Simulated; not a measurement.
# Ni4W, r2SCAN: a self-consistent calculation at fixed positions

Program: an electronic-structure code (development build), plane waves with its own PAW datasets. The cell is strained, with displaced atoms. It was generated, and needn't be a real material.

## Input

Lengths are in Å, energies in eV and positions fractional. Keys for the starting density, mixing and convergence are left out.

```yaml
crystal:
  lattice:
    - [-0.022305, 0.001098, 3.595306]
    - [2.863844, -2.910393, 1.778781]
    - [2.914416, 2.93866, -1.814754]
  atoms:
    - { symbol: Ni, position: [0.380644, 0.786353, 0.564621] }
    - { symbol: Ni, position: [0.317768, 0.387795, 0.849959] }
    - { symbol: Ni, position: [0.581686, 0.24656, 0.37613] }
    - { symbol: Ni, position: [0.868864, 0.584619, 0.222954] }
    - { symbol: W, position: [0.062332, 0.964985, 0.024233] }
kpoints:
  mp_grid: { grid: [6, 5, 4], shift: [0.0, 0.0, 0.5] }
magnetization:
  spin_polarized: false
scf:
  occupations: { method: gaussian, width: 0.0162 }
  lower_state_search: "off"
hamiltonian:
  pseudopotentials: { kind: paw }
  xc: r2scan
basis:
  ecutwfc: 500
```

## Result

- Free energy: -33777.4269 eV per cell, -6755.4854 eV per atom (its zero depends on the PAW datasets)
- Energy extrapolated to zero smearing: -33777.4264 eV per cell
- Valence electrons: 86
- k-points at the start of the run: 60
- Spin: not polarised

Electrons near each atom are the smooth valence density's integral over a sphere (radii in Å: Ni 1.38, W 1.40). The spheres may overlap, only waves up to 11 Å⁻¹ are summed, and the values aren't ionic charges.

| Atom | Electrons |
|---|---|
| Ni 1 | 18.03 |
| Ni 2 | 18.03 |
| Ni 3 | 18.04 |
| Ni 4 | 18.17 |
| W 5 | 12.53 |

Long-wave Fourier components of the smooth valence density, as the integral over the cell of the density times exp(-iG·r), in electrons:

| h k l | d, Å | Re | Im |
|---|---|---|---|
| 0 0 1 | 4.131 | -3.84 | -8.96 |
| 0 1 0 | 4.091 | -11.7 | -0.45 |
| 1 0 -1 | 3.070 | -5.28 | 5.79 |
| 1 0 0 | 3.064 | -11.5 | -7.93 |
| 1 1 -1 | 3.062 | -6.57 | 1.22 |
| 1 1 0 | 3.035 | 3.67 | 8.19 |
| 0 1 -1 | 2.925 | -3.64 | -8.00 |
| 0 1 1 | 2.889 | -4.87 | -1.85 |
| 1 1 -2 | 2.122 | 46.6 | -7.97 |
| 1 0 -2 | 2.118 | -8.33 | 0.62 |
| 1 -1 0 | 2.113 | -3.58 | -11.9 |
| 1 0 1 | 2.112 | 39.0 | -11.1 |
| 1 -1 -1 | 2.108 | 44.7 | -10.5 |
| 1 2 -1 | 2.100 | -2.81 | 3.29 |

This state isn't known to be the ground state. Spin polarisation was switched off, and a magnetic state may lie much lower.
